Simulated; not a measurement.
# S2Sn5Rh6, r2SCAN: a self-consistent calculation at fixed positions

Program: an electronic-structure code (development build), plane waves with its own PAW datasets. The cell is a known structure type with other elements put in, at an estimated volume. It was generated, and needn't be a real material.

## Input

Lengths are in Å, energies in eV and positions fractional. Keys for the starting density, mixing and convergence are left out.

```yaml
crystal:
  lattice:
    - [3.454498, 5.983362, 0.0]
    - [-3.454498, 5.983362, 0.0]
    - [0.0, 0.0, 5.880455]
  atoms:
    - { symbol: S, position: [0.0, 0.0, 0.5] }
    - { symbol: Sn, position: [0.0, 0.5982, 0.0] }
    - { symbol: Sn, position: [0.5982, 0.4018, 0.0] }
    - { symbol: Sn, position: [0.4018, 0.0, 0.0] }
    - { symbol: S, position: [0.0, 0.0, 0.0] }
    - { symbol: Sn, position: [0.3333, 0.3334, 0.5] }
    - { symbol: Sn, position: [0.6667, 0.6666, 0.5] }
    - { symbol: Rh, position: [0.2551, 0.7449, 0.2542] }
    - { symbol: Rh, position: [0.7449, 0.0, 0.7458] }
    - { symbol: Rh, position: [0.0, 0.2551, 0.2542] }
    - { symbol: Rh, position: [0.2551, 0.7449, 0.7458] }
    - { symbol: Rh, position: [0.7449, 0.0, 0.2542] }
    - { symbol: Rh, position: [0.0, 0.2551, 0.7458] }
kpoints:
  mp_grid: { grid: [3, 3, 3], shift: [0.0, 0.0, 0.0] }
magnetization:
  spin_polarized: false
scf:
  occupations: { method: fermi_dirac }
  lower_state_search: "off"
hamiltonian:
  pseudopotentials: { kind: paw }
  xc: r2scan
basis:
  ecutwfc: 500
```

## Result

- Free energy: -70498.8432 eV per cell, -5422.9879 eV per atom (its zero depends on the PAW datasets)
- Energy extrapolated to zero smearing: -70498.6790 eV per cell
- Valence electrons: 184
- k-points at the start of the run: 8
- Spin: not polarised

Electrons near each atom are the smooth valence density's integral over a sphere (radii in Å: S 1.32, Sn 1.40, Rh 1.40). The spheres may overlap, only waves up to 11 Å⁻¹ are summed, and the values aren't ionic charges.

| Atom | Electrons |
|---|---|
| S 1 | 6.11 |
| Sn 2 | 12.24 |
| Sn 3 | 12.24 |
| Sn 4 | 12.24 |
| S 5 | 6.14 |
| Sn 6 | 12.09 |
| Sn 7 | 12.09 |
| Rh 8 | 16.47 |
| Rh 9 | 16.47 |
| Rh 10 | 16.47 |
| Rh 11 | 16.47 |
| Rh 12 | 16.47 |
| Rh 13 | 16.47 |

Long-wave Fourier components of the smooth valence density, as its integral over the cell times exp(-iG·r), in electrons:

| h k l | d, Å | Re | Im |
|---|---|---|---|
| 0 1 0 | 5.983 | 18.2 | 0.00 |
| 1 0 0 | 5.983 | 18.2 | 0.00 |
| 1 1 0 | 5.983 | 18.2 | 0.00 |
| 0 0 1 | 5.880 | 9.37 | 0.00 |
| 0 1 1 | 4.194 | 3.17 | 0.00 |
| 0 1 -1 | 4.194 | 3.17 | 0.00 |
| 1 0 1 | 4.194 | 3.15 | 0.00 |
| 1 0 -1 | 4.194 | 3.15 | 0.00 |
| 1 1 1 | 4.194 | 3.15 | 0.00 |
| 1 1 -1 | 4.194 | 3.15 | 0.00 |
| 1 2 0 | 3.454 | -12.9 | 30.1 |
| 1 -1 0 | 3.454 | -12.9 | 30.1 |
| 2 1 0 | 3.454 | -12.8 | -30.1 |
| 0 2 0 | 2.992 | -10.9 | 0.00 |

This state isn't known to be the ground state.
